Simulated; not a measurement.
# Ta6P5, a composed functional: a self-consistent calculation at fixed positions

Program: an electronic-structure code (development build), plane waves with its own PAW datasets. The cell is a known structure type with other elements put in, at an estimated volume, with no exact symmetry. It was generated, and needn't be a real material.

## Input

Lengths are in Å, energies in eV and positions fractional. Keys for the starting density, mixing and convergence are left out.

```yaml
crystal:
  lattice:
    - [6.31218076, -0.0153075, 0.05925003]
    - [3.16934811, -5.47056381, 0.01252928]
    - [2.04807542, -0.02371195, -5.73632848]
  atoms:
    - { symbol: Ta, position: [0.930822, 0.672276, 0.19765] }
    - { symbol: Ta, position: [0.416561, 0.667042, 0.755712] }
    - { symbol: Ta, position: [0.112623, 0.322047, 0.760127] }
    - { symbol: Ta, position: [0.596624, 0.304835, 0.251945] }
    - { symbol: P, position: [0.180124, 0.671578, 0.492844] }
    - { symbol: P, position: [0.787818, 0.334705, 0.525683] }
    - { symbol: P, position: [0.353888, 0.325877, 0.995711] }
    - { symbol: P, position: [0.608584, 0.699173, 0.028512] }
    - { symbol: Ta, position: [0.25292, 0.977599, 0.307499] }
    - { symbol: Ta, position: [0.756572, 0.025144, 0.781838] }
    - { symbol: P, position: [0.472041, 0.01853, 0.529864] }
kpoints:
  mp_grid: { grid: [4, 4, 3], shift: [0.0, 0.0, 0.0] }
magnetization:
  spin_polarized: false
scf:
  occupations: { method: gaussian, width: 0.0132 }
hamiltonian:
  pseudopotentials: { kind: paw }
  xc:
    exchange: { pbe: { weight: 1.0, kappa: 1.25, mu: 0.2128 } }
    correlation: { lda: 1.0 }
basis:
  ecutwfc: 420
```

## Result

- Free energy: -63957.2012 eV per cell, -5814.2910 eV per atom (its zero depends on the PAW datasets)
- Energy extrapolated to zero smearing: -63957.2004 eV per cell
- Valence electrons: 103
- k-points at the start of the run: 26
- Spin: not polarised

Electrons near each atom are the smooth valence density's integral over a sphere (radii in Å: Ta 1.40, P 1.39). The spheres may overlap, only waves up to 11 Å⁻¹ are summed, and the values aren't ionic charges.

| Atom | Electrons |
|---|---|
| Ta 1 | 11.03 |
| Ta 2 | 11.35 |
| Ta 3 | 11.23 |
| Ta 4 | 11.23 |
| P 5 | 5.17 |
| P 6 | 5.18 |
| P 7 | 5.30 |
| P 8 | 5.13 |
| Ta 9 | 11.49 |
| Ta 10 | 11.27 |
| P 11 | 5.31 |

Long-wave Fourier components of the smooth valence density, as its integral over the cell times exp(-iG·r), in electrons:

| h k l | d, Å | Re | Im |
|---|---|---|---|
| 0 0 1 | 5.755 | -0.99 | 1.61 |
| 0 1 0 | 5.463 | -0.29 | -1.24 |
| 1 1 0 | 5.241 | 1.34 | 2.82 |
| 1 0 0 | 5.230 | -6.17 | -2.64 |
| 1 1 1 | 4.597 | -5.03 | 5.94 |
| 1 0 1 | 4.570 | 1.61 | 4.80 |
| 0 1 1 | 3.975 | -2.16 | 1.54 |
| 0 1 -1 | 3.950 | -8.07 | 2.57 |
| 1 0 -1 | 3.417 | -1.28 | 5.44 |
| 1 1 -1 | 3.412 | -5.94 | 5.56 |
| 1 2 0 | 3.112 | 3.59 | -0.09 |
| 1 -1 0 | 3.105 | -4.51 | -0.26 |
| 2 1 1 | 3.094 | -6.65 | 0.57 |
| 2 1 0 | 2.982 | -29.9 | 5.87 |

This state isn't known to be the ground state.
